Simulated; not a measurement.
# SeO2Gd2, LC-ωPBE: a self-consistent calculation at fixed positions

Program: an electronic-structure code (development build), plane waves with its own PAW datasets. The cell matches entry 2310835 of the Crystallography Open Database, at 1.002 times its volume per atom.

## Input

Lengths are in Å, energies in eV and positions fractional. Keys for the starting density, mixing and convergence are left out.

```yaml
crystal:
  lattice:
    - [3.87502621, 0.0, 0.0]
    - [-1.9375131, 3.35587475, 0.0]
    - [0.0, 0.0, 6.85758575]
  atoms:
    - { symbol: Se, position: [0.0, 0.0, 0.0] }
    - { symbol: O, position: [0.3333, 0.6667, 0.62] }
    - { symbol: O, position: [0.6667, 0.3333, 0.38] }
    - { symbol: Gd, position: [0.3333, 0.6667, 0.29], spin: 7.0 }
    - { symbol: Gd, position: [0.6667, 0.3333, 0.71], spin: -7.0 }
kpoints:
  mp_grid: { grid: [3, 3, 2], shift: [0, 0, 0] }
magnetization:
  spin_polarized: true
scf:
  occupations: { method: fermi_dirac }
hamiltonian:
  pseudopotentials: { kind: paw }
  xc: lc_wpbe
basis:
  ecutwfc: 420
```

## Result

The hybrid ran on the mesh above. Its free energy and density were then corrected to a 5×5×3 mesh, by adding the change that a PBE run showed between the two meshes.

- Free energy: -25270.8459 eV per cell, -5054.1692 eV per atom (its zero depends on the PAW datasets)
- Valence electrons: 64
- k-points at the start of the run: 8
- Spin: collinear
- Total spin moment of the cell: about 0.0 μB

Electrons near each atom are the smooth valence density's integral over a sphere (radii in Å: Se 1.40, O 0.95, Gd 1.40). The spheres may overlap, only waves up to 11 Å⁻¹ are summed, and the values aren't ionic charges. The spin moments are the program's own, from other spheres that don't overlap.

| Atom | Electrons | Spin moment, μB |
|---|---|---|
| Se 1 | 15.28 | 0.00 |
| O 2 | 5.76 | 0.01 |
| O 3 | 5.76 | -0.01 |
| Gd 4 | 15.69 | 6.84 |
| Gd 5 | 15.69 | -6.84 |

Long-wave Fourier components of the smooth valence density, as its integral over the cell times exp(-iG·r), in electrons:

| h k l | d, Å | Re | Im |
|---|---|---|---|
| 0 0 1 | 6.858 | -1.35 | 0.00 |
| 0 0 2 | 3.429 | -7.59 | 0.00 |
| 0 1 0 | 3.356 | -4.57 | 0.00 |
| 1 0 0 | 3.356 | -4.57 | 0.00 |
| 1 -1 0 | 3.356 | -4.58 | 0.00 |
| 0 1 1 | 3.014 | 29.0 | 0.00 |
| 0 1 -1 | 3.014 | 5.03 | 0.00 |
| 1 0 1 | 3.014 | 5.03 | 0.00 |
| 1 0 -1 | 3.014 | 29.0 | 0.00 |
| 1 -1 1 | 3.014 | 29.0 | 0.00 |
| 1 -1 -1 | 3.014 | 5.04 | 0.00 |
| 0 1 2 | 2.398 | 15.9 | 0.00 |
| 0 1 -2 | 2.398 | 16.6 | 0.00 |
| 1 0 2 | 2.398 | 16.6 | 0.00 |

This state isn't known to be the ground state.
